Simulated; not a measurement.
# Cu6S4K2, r2SCAN: a self-consistent calculation at fixed positions

Program: an electronic-structure code (development build), plane waves with its own PAW datasets. The cell matches entry 7221193 of the Crystallography Open Database, at 1.017 times its volume per atom.

## Input

Lengths are in Å, energies in eV and positions fractional. Keys for the starting density, mixing and convergence are left out.

```yaml
crystal:
  lattice:
    - [7.42919743, 1.98440487, 0.0]
    - [7.42919743, -1.98440487, 0.0]
    - [3.28141913, 0.0, -7.54676311]
  atoms:
    - { symbol: Cu, position: [0.0606, 0.0606, 0.5979] }
    - { symbol: Cu, position: [0.9394, 0.9394, 0.4021] }
    - { symbol: S, position: [0.1953, 0.1953, 0.3153] }
    - { symbol: S, position: [0.8047, 0.8047, 0.6847] }
    - { symbol: Cu, position: [0.6884, 0.6884, 0.5735] }
    - { symbol: Cu, position: [0.3116, 0.3116, 0.4265] }
    - { symbol: K, position: [0.1346, 0.1346, 0.9567] }
    - { symbol: K, position: [0.8654, 0.8654, 0.0433] }
    - { symbol: Cu, position: [0.5964, 0.5964, 0.3564] }
    - { symbol: Cu, position: [0.4036, 0.4036, 0.6436] }
    - { symbol: S, position: [0.5204, 0.5204, 0.7605] }
    - { symbol: S, position: [0.4796, 0.4796, 0.2395] }
kpoints:
  mp_grid: { grid: [5, 5, 3], shift: [0.0, 0.0, 0.0] }
magnetization:
  spin_polarized: false
scf:
  occupations: { method: fermi_dirac, width: 0.0767 }
  lower_state_search: "off"
hamiltonian:
  pseudopotentials: { kind: paw }
  xc: r2scan
basis:
  ecutwfc: 500
```

## Result

- Free energy: -46502.3764 eV per cell, -3875.1980 eV per atom (its zero depends on the PAW datasets)
- Energy extrapolated to zero smearing: -46502.3760 eV per cell
- Valence electrons: 156
- k-points at the start of the run: 24
- Spin: not polarised

Electrons near each atom are the smooth valence density's integral over a sphere (radii in Å: Cu 1.40, S 1.32, K 1.40). The spheres may overlap, only waves up to 11 Å⁻¹ are summed, and the values aren't ionic charges.

| Atom | Electrons |
|---|---|
| Cu 1 | 18.65 |
| Cu 2 | 18.65 |
| S 3 | 5.42 |
| S 4 | 5.42 |
| Cu 5 | 18.64 |
| Cu 6 | 18.64 |
| K 7 | 7.86 |
| K 8 | 7.86 |
| Cu 9 | 18.59 |
| Cu 10 | 18.59 |
| S 11 | 5.47 |
| S 12 | 5.47 |

Long-wave Fourier components of the smooth valence density, as its integral over the cell times exp(-iG·r), in electrons:

| h k l | d, Å | Re | Im |
|---|---|---|---|
| 0 0 1 | 7.547 | -72.6 | 0.00 |
| 1 1 0 | 6.813 | 13.1 | 0.00 |
| 1 1 1 | 6.511 | -4.11 | 0.00 |
| 1 1 -1 | 4.279 | -3.94 | 0.00 |
| 1 1 2 | 4.057 | -12.8 | 0.00 |
| 0 1 0 | 3.811 | -5.46 | 0.00 |
| 1 0 0 | 3.811 | -5.46 | 0.00 |
| 0 0 2 | 3.773 | 20.4 | 0.00 |
| 2 2 1 | 3.708 | -1.51 | 0.00 |
| 0 1 1 | 3.565 | 12.1 | 0.00 |
| 1 0 1 | 3.565 | 12.1 | 0.00 |
| 2 2 0 | 3.406 | -24.9 | 0.00 |
| 0 1 -1 | 3.258 | 4.64 | 0.00 |
| 1 0 -1 | 3.258 | 4.64 | 0.00 |

This state isn't known to be the ground state.
